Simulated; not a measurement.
# O8Ta2Lu2, r2SCAN: a self-consistent calculation at fixed positions

Program: an electronic-structure code (development build), plane waves with its own PAW datasets. The cell matches entry 1530904 of the Crystallography Open Database, at 1.043 times its volume per atom.

## Input

Lengths are in Å, energies in eV and positions fractional. Keys for the starting density, mixing and convergence are left out.

```yaml
crystal:
  lattice:
    - [5.313377, 0.0, 0.0]
    - [0.0, 5.499954, 0.0]
    - [-0.543658, 0.0, 5.104016]
  atoms:
    - { symbol: O, position: [0.0995, 0.0844, 0.2505] }
    - { symbol: O, position: [0.4005, 0.0844, 0.7495] }
    - { symbol: O, position: [0.9005, 0.9156, 0.7495] }
    - { symbol: O, position: [0.5995, 0.9156, 0.2505] }
    - { symbol: O, position: [0.5018, 0.433, 0.2704] }
    - { symbol: O, position: [0.9982, 0.433, 0.7296] }
    - { symbol: O, position: [0.4982, 0.567, 0.7296] }
    - { symbol: O, position: [0.0018, 0.567, 0.2704] }
    - { symbol: Ta, position: [0.25, 0.3038, 0.0] }
    - { symbol: Ta, position: [0.75, 0.6962, 0.0] }
    - { symbol: Lu, position: [0.25, 0.7681, 0.5] }
    - { symbol: Lu, position: [0.75, 0.2319, 0.5] }
kpoints:
  mp_grid: { grid: [4, 4, 4], shift: [0.5, 0.0, 0.5] }
magnetization:
  spin_polarized: false
scf:
  occupations: { method: fermi_dirac, width: 0.0337 }
  lower_state_search: "off"
hamiltonian:
  pseudopotentials: { kind: paw }
  xc: r2scan
basis:
  ecutwfc: 500
```

## Result

- Free energy: -53942.0943 eV per cell, -4495.1745 eV per atom (its zero depends on the PAW datasets)
- Energy extrapolated to zero smearing: -53942.0943 eV per cell
- Valence electrons: 124
- k-points at the start of the run: 24
- Spin: not polarised

Electrons near each atom are the smooth valence density's integral over a sphere (radii in Å: O 0.95, Ta 1.40, Lu 1.40). The spheres may overlap, only waves up to 11 Å⁻¹ are summed, and the values aren't ionic charges.

| Atom | Electrons |
|---|---|
| O 1 | 5.72 |
| O 2 | 5.72 |
| O 3 | 5.72 |
| O 4 | 5.72 |
| O 5 | 5.85 |
| O 6 | 5.85 |
| O 7 | 5.85 |
| O 8 | 5.85 |
| Ta 9 | 11.45 |
| Ta 10 | 11.45 |
| Lu 11 | 23.22 |
| Lu 12 | 23.22 |

Long-wave Fourier components of the smooth valence density, as its integral over the cell times exp(-iG·r), in electrons:

| h k l | d, Å | Re | Im |
|---|---|---|---|
| 0 1 0 | 5.500 | -2.61 | 0.00 |
| 0 0 1 | 5.104 | -26.3 | 0.00 |
| 1 1 0 | 3.810 | 17.2 | 0.00 |
| 1 -1 0 | 3.810 | -17.2 | 0.00 |
| 0 1 1 | 3.741 | -7.17 | 0.00 |
| 0 1 -1 | 3.741 | -7.17 | 0.00 |
| 1 1 -1 | 3.172 | -48.0 | 0.00 |
| 1 -1 -1 | 3.172 | 48.0 | 0.00 |
| 1 1 1 | 2.947 | -45.7 | 0.00 |
| 1 -1 1 | 2.947 | 45.7 | 0.00 |
| 0 2 0 | 2.750 | -21.2 | 0.00 |
| 2 0 0 | 2.642 | -21.0 | 0.00 |
| 0 0 2 | 2.552 | 9.73 | 0.00 |
| 2 0 -1 | 2.455 | 33.6 | 0.00 |

This state isn't known to be the ground state.
